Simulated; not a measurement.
# B4Ce2Zn2, PBE: a self-consistent calculation at fixed positions

Program: an electronic-structure code (development build), plane waves with its own PAW datasets. The cell is a known structure type with other elements put in, at an estimated volume. It was generated, and needn't be a real material.

## Input

Lengths are in Å, energies in eV and positions fractional. Keys for the starting density, mixing and convergence are left out.

```yaml
crystal:
  lattice:
    - [3.827931, 0.0, 0.0]
    - [1.913965, -8.157465, 0.0]
    - [0.0, 0.0, -3.75638]
  atoms:
    - { symbol: B, position: [0.465, 0.07, 0.75] }
    - { symbol: B, position: [0.535, 0.93, 0.25] }
    - { symbol: Ce, position: [0.1013, 0.7974, 0.75] }
    - { symbol: Ce, position: [0.8987, 0.2026, 0.25] }
    - { symbol: B, position: [0.3246, 0.3508, 0.75] }
    - { symbol: B, position: [0.6754, 0.6492, 0.25] }
    - { symbol: Zn, position: [0.751, 0.498, 0.75] }
    - { symbol: Zn, position: [0.249, 0.502, 0.25] }
kpoints:
  mp_grid: { grid: [5, 3, 5], shift: [0.5, 0.0, 0.5] }
magnetization:
  spin_polarized: false
scf:
  occupations: { method: fermi_dirac }
  lower_state_search: "off"
hamiltonian:
  pseudopotentials: { kind: paw }
  xc: pbe
basis:
  ecutwfc: 420
```

## Result

- Free energy: -20412.9950 eV per cell, -2551.6244 eV per atom (its zero depends on the PAW datasets)
- Energy extrapolated to zero smearing: -20412.8614 eV per cell
- Valence electrons: 60
- k-points at the start of the run: 24
- Spin: not polarised

Electrons near each atom are the smooth valence density's integral over a sphere (radii in Å: B 1.15, Ce 1.40, Zn 1.40). The spheres may overlap, only waves up to 11 Å⁻¹ are summed, and the values aren't ionic charges.

| Atom | Electrons |
|---|---|
| B 1 | 2.44 |
| B 2 | 2.44 |
| Ce 3 | 9.36 |
| Ce 4 | 9.36 |
| B 5 | 2.67 |
| B 6 | 2.67 |
| Zn 7 | 11.79 |
| Zn 8 | 11.79 |

Long-wave Fourier components of the smooth valence density, as its integral over the cell times exp(-iG·r), in electrons:

| h k l | d, Å | Re | Im |
|---|---|---|---|
| 0 1 0 | 8.158 | -14.8 | 0.00 |
| 0 2 0 | 4.079 | 9.32 | 0.00 |
| 1 0 0 | 3.727 | 5.04 | 0.00 |
| 1 1 0 | 3.727 | 5.04 | 0.00 |
| 0 1 1 | 3.412 | -6.24 | 0.00 |
| 0 1 -1 | 3.412 | 6.24 | 0.00 |
| 1 2 0 | 3.130 | -2.83 | 0.00 |
| 1 -1 0 | 3.130 | -2.84 | 0.00 |
| 0 2 1 | 2.763 | -5.19 | 0.00 |
| 0 2 -1 | 2.763 | 5.19 | 0.00 |
| 0 3 0 | 2.719 | -18.8 | 0.00 |
| 1 0 1 | 2.646 | -9.15 | 0.00 |
| 1 0 -1 | 2.646 | 9.15 | 0.00 |
| 1 1 1 | 2.646 | 9.15 | 0.00 |

This state isn't known to be the ground state.
